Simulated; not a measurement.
# TbGe2Co2, r2SCAN: a self-consistent calculation at fixed positions

Program: an electronic-structure code (development build), plane waves with its own PAW datasets. The cell is a known structure type with other elements put in, at an estimated volume. It was generated, and needn't be a real material.

## Input

Lengths are in Å, energies in eV and positions fractional. Keys for the starting density, mixing and convergence are left out.

```yaml
crystal:
  lattice:
    - [0.0, 4.0838727, 0.0]
    - [4.0838727, 0.0, 0.0]
    - [2.04193685, 2.04193685, -4.87713591]
  atoms:
    - { symbol: Tb, position: [0.0, 0.0, 0.0] }
    - { symbol: Ge, position: [0.385, 0.385, 0.23] }
    - { symbol: Ge, position: [0.615, 0.615, 0.77] }
    - { symbol: Co, position: [0.75, 0.25, 0.5] }
    - { symbol: Co, position: [0.25, 0.75, 0.5] }
kpoints:
  mp_grid: { grid: [5, 5, 4], shift: [0.5, 0.5, 0.0] }
magnetization:
  spin_polarized: false
scf:
  occupations: { method: fermi_dirac }
  lower_state_search: standard
hamiltonian:
  pseudopotentials: { kind: paw }
  xc: r2scan
basis:
  ecutwfc: 500
```

## Result

- Free energy: -28822.1499 eV per cell, -5764.4300 eV per atom (its zero depends on the PAW datasets)
- Energy extrapolated to zero smearing: -28822.0667 eV per cell
- Valence electrons: 81
- k-points at the start of the run: 51 (the crystal's symmetry wasn't imposed)
- Spin: not polarised

Electrons near each atom are the smooth valence density's integral over a sphere (radii in Å: Tb 1.40, Ge 1.40, Co 1.39). The spheres may overlap, only waves up to 11 Å⁻¹ are summed, and the values aren't ionic charges.

| Atom | Electrons |
|---|---|
| Tb 1 | 16.88 |
| Ge 2 | 13.33 |
| Ge 3 | 13.33 |
| Co 4 | 16.64 |
| Co 5 | 16.64 |

Long-wave Fourier components of the smooth valence density, as its integral over the cell times exp(-iG·r), in electrons:

| h k l | d, Å | Re | Im |
|---|---|---|---|
| 0 0 1 | 4.877 | -11.9 | 0.00 |
| 0 1 1 | 3.767 | -2.84 | 0.00 |
| 1 0 1 | 3.767 | -2.84 | 0.00 |
| 0 1 0 | 3.767 | -2.84 | 0.00 |
| 1 0 0 | 3.767 | -2.84 | 0.00 |
| 1 -1 0 | 2.888 | 5.39 | 0.00 |
| 1 1 1 | 2.888 | 5.39 | 0.00 |
| 0 1 2 | 2.544 | 19.9 | 0.00 |
| 1 0 2 | 2.544 | 19.9 | 0.00 |
| 0 1 -1 | 2.544 | 19.9 | 0.00 |
| 1 0 -1 | 2.544 | 19.9 | 0.00 |
| 1 1 2 | 2.485 | 34.5 | 0.00 |
| 1 -1 1 | 2.485 | 34.5 | 0.00 |
| 1 -1 -1 | 2.485 | 34.5 | 0.00 |

This state isn't known to be the ground state.
